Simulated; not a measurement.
# SrCuO3, r2SCAN with spin-orbit coupling: a self-consistent calculation at fixed positions

Program: an electronic-structure code (development build), plane waves with its own PAW datasets. The cell is a known structure type with other elements put in, at an estimated volume. It was generated, and needn't be a real material.

## Input

Lengths are in Å, energies in eV and positions fractional. Keys for the starting density, mixing and convergence are left out.

```yaml
crystal:
  lattice:
    - [3.857523, 0.0, 0.0]
    - [0.0, 3.857523, 0.0]
    - [0.0, 0.0, 3.857523]
  atoms:
    - { symbol: Sr, position: [0.0, 0.0, 0.0] }
    - { symbol: Cu, position: [0.5, 0.5, 0.5], spin: 1, spin_axis: [1.0, 0.0, 0.0] }
    - { symbol: O, position: [0.0, 0.5, 0.5] }
    - { symbol: O, position: [0.5, 0.0, 0.5] }
    - { symbol: O, position: [0.5, 0.5, 0.0] }
kpoints:
  mp_grid: { grid: [5, 5, 5], shift: [0.0, 0.0, 0.0] }
magnetization:
  noncollinear: true
  spin_orbit: true
scf:
  occupations: { method: fermi_dirac }
hamiltonian:
  pseudopotentials: { kind: paw_fr }
  xc: r2scan
basis:
  ecutwfc: 500
```

## Result

- Free energy: -11885.8776 eV per cell, -2377.1755 eV per atom (its zero depends on the PAW datasets)
- Energy extrapolated to zero smearing: -11885.8390 eV per cell
- Valence electrons: 47
- k-points at the start of the run: 18
- Spin: spinor wavefunctions, with every site's spin moment under 0.01 μB

Electrons near each atom are the smooth valence density's integral over a sphere (radii in Å: Sr 1.40, Cu 1.40, O 0.95). The spheres may overlap, only waves up to 11 Å⁻¹ are summed, and the values aren't ionic charges.

| Atom | Electrons |
|---|---|
| Sr 1 | 7.97 |
| Cu 2 | 19.61 |
| O 3 | 5.63 |
| O 4 | 5.63 |
| O 5 | 5.63 |

Long-wave Fourier components of the smooth valence density, as its integral over the cell times exp(-iG·r), in electrons:

| h k l | d, Å | Re | Im |
|---|---|---|---|
| 0 0 1 | 3.857 | -14.8 | 0.00 |
| 0 1 0 | 3.857 | -14.8 | 0.00 |
| 1 0 0 | 3.857 | -14.8 | 0.00 |
| 0 1 1 | 2.728 | 13.6 | 0.00 |
| 0 1 -1 | 2.728 | 13.6 | 0.00 |
| 1 0 1 | 2.728 | 13.6 | 0.00 |
| 1 0 -1 | 2.728 | 13.6 | 0.00 |
| 1 1 0 | 2.728 | 13.6 | 0.00 |
| 1 -1 0 | 2.728 | 13.6 | 0.00 |
| 1 1 1 | 2.227 | 1.06 | 0.00 |
| 1 1 -1 | 2.227 | 1.06 | 0.00 |
| 1 -1 1 | 2.227 | 1.06 | 0.00 |
| 1 -1 -1 | 2.227 | 1.06 | 0.00 |
| 0 0 2 | 1.929 | 21.6 | 0.00 |

This state isn't known to be the ground state.
